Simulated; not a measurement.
# Li8Zn4Si3, PBE: a self-consistent calculation at fixed positions

Program: an electronic-structure code (development build), plane waves with its own PAW datasets. The cell is a crystal's, with a point defect. It was generated, and needn't be a real material.

## Input

Lengths are in Å, energies in eV and positions fractional. Keys for the starting density, mixing and convergence are left out.

```yaml
crystal:
  lattice:
    - [4.128581, -0.037017, 0.009481]
    - [-2.096348, 3.757544, 0.046301]
    - [0.036719, 0.228259, 16.696773]
  atoms:
    - { symbol: Li, position: [0.416867, 0.687352, 0.049802] }
    - { symbol: Li, position: [0.616434, 0.3334, 0.950162] }
    - { symbol: Zn, position: [0.990429, 3.9e-05, 0.361474] }
    - { symbol: Zn, position: [0.985162, 0.032786, 0.6344] }
    - { symbol: Li, position: [0.334142, 0.699088, 0.551997] }
    - { symbol: Li, position: [0.565984, 0.260849, 0.473237] }
    - { symbol: Zn, position: [0.054675, 0.047683, 0.123216] }
    - { symbol: Zn, position: [0.9933, 0.007804, 0.86262] }
    - { symbol: Si, position: [0.690132, 0.34919, 0.115195] }
    - { symbol: Li, position: [0.367702, 0.635921, 0.71719] }
    - { symbol: Li, position: [0.658492, 0.327271, 0.291848] }
    - { symbol: Li, position: [0.355727, 0.68644, 0.207793] }
    - { symbol: Li, position: [0.657124, 0.306101, 0.794366] }
    - { symbol: Si, position: [0.34057, 0.732049, 0.377816] }
    - { symbol: Si, position: [0.596392, 0.268825, 0.619217] }
kpoints:
  mp_grid: { grid: [5, 5, 1], shift: [0.5, 0.0, 0.0] }
magnetization:
  spin_polarized: false
scf:
  occupations: { method: cold, width: 0.0465 }
  lower_state_search: "off"
hamiltonian:
  pseudopotentials: { kind: paw }
  xc: pbe
basis:
  ecutwfc: 420
```

## Result

- Free energy: -16822.5107 eV per cell, -1121.5007 eV per atom (its zero depends on the PAW datasets)
- Energy extrapolated to zero smearing: -16822.5102 eV per cell
- Valence electrons: 84
- k-points at the start of the run: 13
- Spin: not polarised

Electrons near each atom are the smooth valence density's integral over a sphere (radii in Å: Li 1.40, Zn 1.40, Si 1.40). The spheres may overlap, only waves up to 11 Å⁻¹ are summed, and the values aren't ionic charges.

| Atom | Electrons |
|---|---|
| Li 1 | 2.79 |
| Li 2 | 2.56 |
| Zn 3 | 11.45 |
| Zn 4 | 11.51 |
| Li 5 | 2.80 |
| Li 6 | 2.74 |
| Zn 7 | 11.44 |
| Zn 8 | 10.99 |
| Si 9 | 3.42 |
| Li 10 | 2.66 |
| Li 11 | 2.75 |
| Li 12 | 2.66 |
| Li 13 | 2.68 |
| Si 14 | 3.37 |
| Si 15 | 3.47 |

Long-wave Fourier components of the smooth valence density, as its integral over the cell times exp(-iG·r), in electrons:

| h k l | d, Å | Re | Im |
|---|---|---|---|
| 0 0 1 | 16.692 | -1.93 | -1.61 |
| 0 0 2 | 8.346 | -4.33 | -4.05 |
| 0 0 3 | 5.564 | 2.60 | -3.07 |
| 0 0 4 | 4.173 | -36.2 | -6.30 |
| 0 1 0 | 3.737 | 29.0 | -6.96 |
| 0 1 1 | 3.669 | 0.87 | -1.02 |
| 1 -1 0 | 3.641 | 27.3 | 1.83 |
| 0 1 -1 | 3.626 | -2.90 | -2.28 |
| 1 0 0 | 3.587 | 22.2 | -0.54 |
| 1 -1 -1 | 3.564 | 4.36 | -3.31 |
| 1 -1 1 | 3.551 | 0.95 | -0.85 |
| 1 0 1 | 3.519 | -2.29 | 0.38 |
| 1 0 -1 | 3.494 | 4.25 | -1.15 |
| 0 1 2 | 3.446 | -3.88 | 1.48 |

This state isn't known to be the ground state.
